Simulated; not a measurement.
# SiH4, a composed functional: a self-consistent calculation at fixed positions

Program: an electronic-structure code (development build), plane waves with its own PAW datasets. The system is an isolated atom, molecule or cluster in a periodic box.

## Input

Lengths are in Å, energies in eV and positions fractional. Keys for the starting density, mixing and convergence are left out.

```yaml
crystal:
  lattice:
    - [10.357415, 0.0, 0.0]
    - [0.0, 10.350418, 0.0]
    - [0.0, 0.0, 10.220906]
  atoms:
    - { symbol: Si, position: [0.524320937, 0.515157252, 0.531665304] }
    - { symbol: H, position: [0.532254445, 0.545220269, 0.397346523] }
    - { symbol: H, position: [0.565990758, 0.392374655, 0.558253467] }
    - { symbol: H, position: [0.607890423, 0.607625345, 0.602653477] }
    - { symbol: H, position: [0.392109577, 0.529692339, 0.573582987] }
kpoints:
  mp_grid: { grid: [1, 1, 1], shift: [0, 0, 0] }
magnetization:
  spin_polarized: false
scf:
  occupations: { method: fermi_dirac }
hamiltonian:
  pseudopotentials: { kind: paw }
  xc:
    exchange: pbe
    correlation: pbe
    exx: { coeff: 0.124, omega: 0.103 }
basis:
  ecutwfc: 420
```

## Result

- Free energy: -699.3519 eV per cell, -139.8704 eV per atom (its zero depends on the PAW datasets)
- Valence electrons: 8
- k-points at the start of the run: 1
- Spin: not polarised

Electrons near each atom are the smooth valence density's integral over a sphere (radii in Å: Si 1.40, H 0.66). The spheres may overlap, only waves up to 11 Å⁻¹ are summed, and the values aren't ionic charges.

| Atom | Electrons |
|---|---|
| Si 1 | 4.27 |
| H 2 | 0.77 |
| H 3 | 0.80 |
| H 4 | 0.73 |
| H 5 | 0.75 |

Long-wave Fourier components of the smooth valence density, as its integral over the cell times exp(-iG·r), in electrons:

| h k l | d, Å | Re | Im |
|---|---|---|---|
| 1 0 0 | 10.357 | -6.88 | 1.14 |
| 0 1 0 | 10.350 | -6.96 | 0.81 |
| 0 0 1 | 10.221 | -6.82 | 1.50 |
| 1 1 0 | 7.321 | 5.87 | -1.46 |
| 1 -1 0 | 7.321 | 6.13 | -0.21 |
| 1 0 1 | 7.275 | 5.67 | -2.07 |
| 1 0 -1 | 7.275 | 6.08 | 0.22 |
| 0 1 1 | 7.273 | 5.81 | -1.80 |
| 0 1 -1 | 7.273 | 6.06 | 0.61 |
| 1 1 1 | 5.952 | -4.92 | 1.98 |
| 1 1 -1 | 5.952 | -5.21 | 0.29 |
| 1 -1 1 | 5.952 | -5.13 | 1.21 |
| 1 -1 -1 | 5.952 | -5.24 | -0.75 |
| 2 0 0 | 5.179 | 4.24 | -1.81 |

This state isn't known to be the ground state.
